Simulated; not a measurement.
# Sn2Ba2Zn2, a composed functional: a self-consistent calculation at fixed positions

Program: an electronic-structure code (development build), plane waves with its own PAW datasets. The cell is strained, with displaced atoms. It was generated, and needn't be a real material.

## Input

Lengths are in Å, energies in eV and positions fractional. Keys for the starting density, mixing and convergence are left out.

```yaml
crystal:
  lattice:
    - [2.396295, 4.141768, -0.005265]
    - [-2.343395, 4.111226, -0.036477]
    - [0.06538, -0.050483, 9.824219]
  atoms:
    - { symbol: Sn, position: [0.373796, 0.331508, 0.225125] }
    - { symbol: Sn, position: [0.685499, 0.659376, 0.739514] }
    - { symbol: Ba, position: [0.005021, 0.015194, 0.988991] }
    - { symbol: Ba, position: [0.987456, 0.030619, 0.498723] }
    - { symbol: Zn, position: [0.411482, 0.364663, 0.753021] }
    - { symbol: Zn, position: [0.667453, 0.653095, 0.273118] }
kpoints:
  mp_grid: { grid: [4, 5, 2], shift: [0.0, 0.5, 0.0] }
magnetization:
  spin_polarized: false
scf:
  occupations: { method: gaussian, width: 0.2807 }
  lower_state_search: "off"
hamiltonian:
  pseudopotentials: { kind: paw }
  xc:
    exchange: { pbe: { weight: 1.0, kappa: 1.292, mu: 0.1069 } }
    correlation: pbe
basis:
  ecutwfc: 420
```

## Result

- Free energy: -30065.5289 eV per cell, -5010.9215 eV per atom (its zero depends on the PAW datasets)
- Energy extrapolated to zero smearing: -30065.4918 eV per cell
- Valence electrons: 72
- k-points at the start of the run: 22
- Spin: not polarised

Electrons near each atom are the smooth valence density's integral over a sphere (radii in Å: Sn 1.40, Ba 1.40, Zn 1.40). The spheres may overlap, only waves up to 11 Å⁻¹ are summed, and the values aren't ionic charges.

| Atom | Electrons |
|---|---|
| Sn 1 | 12.28 |
| Sn 2 | 12.36 |
| Ba 3 | 7.34 |
| Ba 4 | 7.34 |
| Zn 5 | 11.26 |
| Zn 6 | 11.14 |

Long-wave Fourier components of the smooth valence density, as the integral over the cell of the density times exp(-iG·r), in electrons:

| h k l | d, Å | Re | Im |
|---|---|---|---|
| 0 0 1 | 9.823 | -0.28 | 0.78 |
| 0 0 2 | 4.912 | -29.4 | -0.58 |
| 1 0 0 | 4.133 | -13.7 | 5.73 |
| 1 1 0 | 4.126 | -0.56 | 0.88 |
| 0 1 0 | 4.087 | -12.0 | -1.15 |
| 1 1 -1 | 3.818 | 0.82 | 0.35 |
| 1 0 1 | 3.818 | -3.12 | -3.69 |
| 1 0 -1 | 3.801 | 2.48 | -3.37 |
| 0 1 -1 | 3.796 | 2.22 | -1.56 |
| 1 1 1 | 3.790 | 0.22 | 6.41 |
| 0 1 1 | 3.751 | -1.51 | -3.80 |
| 0 0 3 | 3.274 | 0.93 | -0.86 |
| 1 1 -2 | 3.175 | 13.0 | -3.66 |
| 1 0 2 | 3.172 | 25.1 | -3.13 |

This state isn't known to be the ground state.
